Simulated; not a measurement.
# Mg2N4Be4, a composed functional: a self-consistent calculation at fixed positions

Program: an electronic-structure code (development build), plane waves with its own PAW datasets. The cell is strained, with displaced atoms. It was generated, and needn't be a real material.

## Input

Lengths are in Å, energies in eV and positions fractional. Keys for the starting density, mixing and convergence are left out.

```yaml
crystal:
  lattice:
    - [4.336132, 2.420975, 0.090869]
    - [-1.487763, 2.494389, -0.000218]
    - [0.07841, 0.044836, 4.857238]
  atoms:
    - { symbol: Mg, position: [0.006595, 0.998775, 0.004659] }
    - { symbol: Mg, position: [0.492748, 0.54046, 0.006383] }
    - { symbol: "N", position: [0.152687, 0.517412, 0.270744] }
    - { symbol: "N", position: [0.669552, 0.962462, 0.270176] }
    - { symbol: "N", position: [0.330395, 0.0095, 0.743677] }
    - { symbol: "N", position: [0.829037, 0.552947, 0.729145] }
    - { symbol: Be, position: [0.143943, 0.507612, 0.638652] }
    - { symbol: Be, position: [0.669637, 0.997161, 0.612728] }
    - { symbol: Be, position: [0.303769, 0.001899, 0.394236] }
    - { symbol: Be, position: [0.834256, 0.518148, 0.366594] }
kpoints:
  mp_grid: { grid: [4, 6, 4], shift: [0.5, 0.5, 0.0] }
magnetization:
  spin_polarized: false
scf:
  occupations: { method: fermi_dirac }
  lower_state_search: "off"
hamiltonian:
  pseudopotentials: { kind: paw }
  xc: { exchange: r2scan, correlation: pbesol }
basis:
  ecutwfc: 500
```

## Result

- Free energy: -5787.6637 eV per cell, -578.7664 eV per atom (its zero depends on the PAW datasets)
- Energy extrapolated to zero smearing: -5787.6637 eV per cell
- Valence electrons: 48
- k-points at the start of the run: 48
- Spin: not polarised

Electrons near each atom are the smooth valence density's integral over a sphere (radii in Å: Mg 1.40, N 1.02, Be 1.31). The spheres may overlap, only waves up to 11 Å⁻¹ are summed, and the values aren't ionic charges.

| Atom | Electrons |
|---|---|
| Mg 1 | 10.22 |
| Mg 2 | 10.10 |
| N 3 | 5.34 |
| N 4 | 5.31 |
| N 5 | 5.28 |
| N 6 | 5.33 |
| Be 7 | 3.99 |
| Be 8 | 4.03 |
| Be 9 | 3.74 |
| Be 10 | 4.31 |

Long-wave Fourier components of the smooth valence density, as the integral over the cell of the density times exp(-iG·r), in electrons:

| h k l | d, Å | Re | Im |
|---|---|---|---|
| 1 0 0 | 4.962 | 0.76 | -0.41 |
| 0 0 1 | 4.855 | 11.6 | -0.48 |
| 1 0 1 | 3.536 | -0.01 | -1.33 |
| 1 0 -1 | 3.408 | -0.61 | -0.69 |
| 0 1 0 | 2.903 | 0.31 | 4.16 |
| 1 -1 0 | 2.538 | 7.54 | 1.01 |
| 0 1 1 | 2.492 | 0.74 | 1.71 |
| 0 1 -1 | 2.491 | 0.11 | 1.08 |
| 2 0 0 | 2.481 | 6.43 | -0.36 |
| 1 1 0 | 2.475 | 4.90 | -1.29 |
| 0 0 2 | 2.427 | 1.46 | -0.40 |
| 1 -1 1 | 2.266 | 22.0 | 1.82 |
| 2 0 1 | 2.243 | 4.64 | -0.58 |
| 1 -1 -1 | 2.232 | 3.84 | 1.05 |

This state isn't known to be the ground state.
